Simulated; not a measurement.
# Te4I4Th2, revPBE: a self-consistent calculation at fixed positions

Program: an electronic-structure code (development build), plane waves with its own PAW datasets. The cell is a crystal's, with a point defect. It was generated, and needn't be a real material.

## Input

Lengths are in Å, energies in eV and positions fractional. Keys for the starting density, mixing and convergence are left out.

```yaml
crystal:
  lattice:
    - [7.613287, -0.049001, -0.002538]
    - [3.852605, -7.157897, 0.06631]
    - [2.79493, 0.049913, -7.127869]
  atoms:
    - { symbol: Te, position: [0.173527, 0.948877, 0.683151] }
    - { symbol: Te, position: [0.857365, 0.989095, 0.344466] }
    - { symbol: I, position: [0.146308, 0.722951, 0.973275] }
    - { symbol: Th, position: [0.913837, 0.257679, 0.003323] }
    - { symbol: Te, position: [0.677646, 0.949248, 0.091847] }
    - { symbol: Te, position: [0.330858, 0.027306, 0.8841] }
    - { symbol: Th, position: [0.376437, 0.55382, 0.28498] }
    - { symbol: I, position: [0.98791, 0.568325, 0.760052] }
    - { symbol: I, position: [0.54159, 0.440631, 0.755017] }
    - { symbol: I, position: [0.035665, 0.377121, 0.292425] }
kpoints:
  mp_grid: { grid: [3, 3, 3], shift: [0.5, 0.5, 0.0] }
magnetization:
  spin_polarized: false
scf:
  occupations: { method: fermi_dirac }
  lower_state_search: "off"
hamiltonian:
  pseudopotentials: { kind: paw }
  xc: revpbe
basis:
  ecutwfc: 420
```

## Result

- Free energy: -84514.0355 eV per cell, -8451.4035 eV per atom (its zero depends on the PAW datasets)
- Energy extrapolated to zero smearing: -84513.8614 eV per cell
- Valence electrons: 156
- k-points at the start of the run: 14
- Spin: not polarised

Electrons near each atom are the smooth valence density's integral over a sphere (radii in Å: Te 1.40, I 1.40, Th 1.40). The spheres may overlap, only waves up to 11 Å⁻¹ are summed, and the values aren't ionic charges.

| Atom | Electrons |
|---|---|
| Te 1 | 14.25 |
| Te 2 | 14.06 |
| I 3 | 15.25 |
| Th 4 | 8.68 |
| Te 5 | 14.02 |
| Te 6 | 14.36 |
| Th 7 | 8.42 |
| I 8 | 15.16 |
| I 9 | 15.09 |
| I 10 | 15.10 |

Long-wave Fourier components of the smooth valence density, as its integral over the cell times exp(-iG·r), in electrons:

| h k l | d, Å | Re | Im |
|---|---|---|---|
| 0 1 0 | 7.132 | 4.69 | 6.19 |
| 0 0 1 | 7.126 | 28.8 | 11.9 |
| 1 1 0 | 6.394 | 9.80 | 6.64 |
| 1 0 0 | 6.299 | 27.6 | -12.7 |
| 1 1 1 | 5.769 | 10.2 | 11.3 |
| 1 0 1 | 5.769 | 19.3 | -13.1 |
| 0 1 -1 | 5.090 | 17.2 | 14.6 |
| 0 1 1 | 4.994 | -1.55 | 0.34 |
| 1 1 -1 | 4.143 | -21.7 | -5.42 |
| 1 0 -1 | 4.091 | -24.1 | 3.60 |
| 1 2 0 | 3.983 | -23.3 | 3.53 |
| 1 -1 0 | 3.914 | -14.8 | -0.90 |
| 1 2 1 | 3.797 | 7.40 | -1.09 |
| 1 -1 1 | 3.797 | 36.8 | -8.45 |

This state isn't known to be the ground state.
